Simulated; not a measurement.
# K4HgP2, PBE: a self-consistent calculation at fixed positions

Program: an electronic-structure code (development build), plane waves with its own PAW datasets. The cell is strained, with displaced atoms. It was generated, and needn't be a real material.

## Input

Lengths are in Å, energies in eV and positions fractional. Keys for the starting density, mixing and convergence are left out.

```yaml
crystal:
  lattice:
    - [2.886029, 4.879294, 0.009196]
    - [-2.772733, 4.813883, 0.031734]
    - [-0.073502, -3.193585, 9.096045]
  atoms:
    - { symbol: K, position: [0.40847, 0.371362, 0.154575] }
    - { symbol: K, position: [0.617449, 0.610889, 0.843936] }
    - { symbol: Hg, position: [0.021034, 0.974835, 0.992279] }
    - { symbol: P, position: [0.071582, 0.110389, 0.258695] }
    - { symbol: P, position: [0.926047, 0.899412, 0.732601] }
    - { symbol: K, position: [0.234607, 0.197944, 0.631822] }
    - { symbol: K, position: [0.802141, 0.787691, 0.36872] }
kpoints:
  mp_grid: { grid: [4, 4, 2], shift: [0.0, 0.5, 0.0] }
magnetization:
  spin_polarized: false
scf:
  occupations: { method: fermi_dirac }
  lower_state_search: "off"
hamiltonian:
  pseudopotentials: { kind: paw }
  xc: pbe
basis:
  ecutwfc: 420
```

## Result

- Free energy: -21478.5997 eV per cell, -3068.3714 eV per atom (its zero depends on the PAW datasets)
- Energy extrapolated to zero smearing: -21478.5992 eV per cell
- Valence electrons: 66
- k-points at the start of the run: 16
- Spin: not polarised

Electrons near each atom are the smooth valence density's integral over a sphere (radii in Å: K 1.40, Hg 1.40, P 1.39). The spheres may overlap, only waves up to 11 Å⁻¹ are summed, and the values aren't ionic charges.

| Atom | Electrons |
|---|---|
| K 1 | 7.84 |
| K 2 | 7.84 |
| Hg 3 | 18.75 |
| P 4 | 4.36 |
| P 5 | 4.42 |
| K 6 | 7.84 |
| K 7 | 7.84 |

Long-wave Fourier components of the smooth valence density, as its integral over the cell times exp(-iG·r), in electrons:

| h k l | d, Å | Re | Im |
|---|---|---|---|
| 0 0 1 | 9.109 | 16.1 | 0.94 |
| 1 0 0 | 4.855 | 15.0 | -1.58 |
| 0 1 0 | 4.772 | 15.7 | 2.03 |
| 1 1 -1 | 4.764 | 16.0 | -0.61 |
| 1 0 -1 | 4.646 | 7.82 | -1.71 |
| 1 1 0 | 4.579 | 9.51 | 1.11 |
| 0 0 2 | 4.555 | 2.80 | 1.11 |
| 0 1 -1 | 4.544 | 9.87 | 1.08 |
| 1 0 1 | 3.996 | 7.31 | -1.29 |
| 0 1 1 | 3.969 | 5.01 | 2.64 |
| 1 1 -2 | 3.937 | 6.23 | -0.83 |
| 1 0 -2 | 3.668 | 30.3 | -5.22 |
| 1 1 1 | 3.641 | 31.1 | 0.03 |
| 0 1 -2 | 3.602 | 31.2 | 2.26 |

This state isn't known to be the ground state.
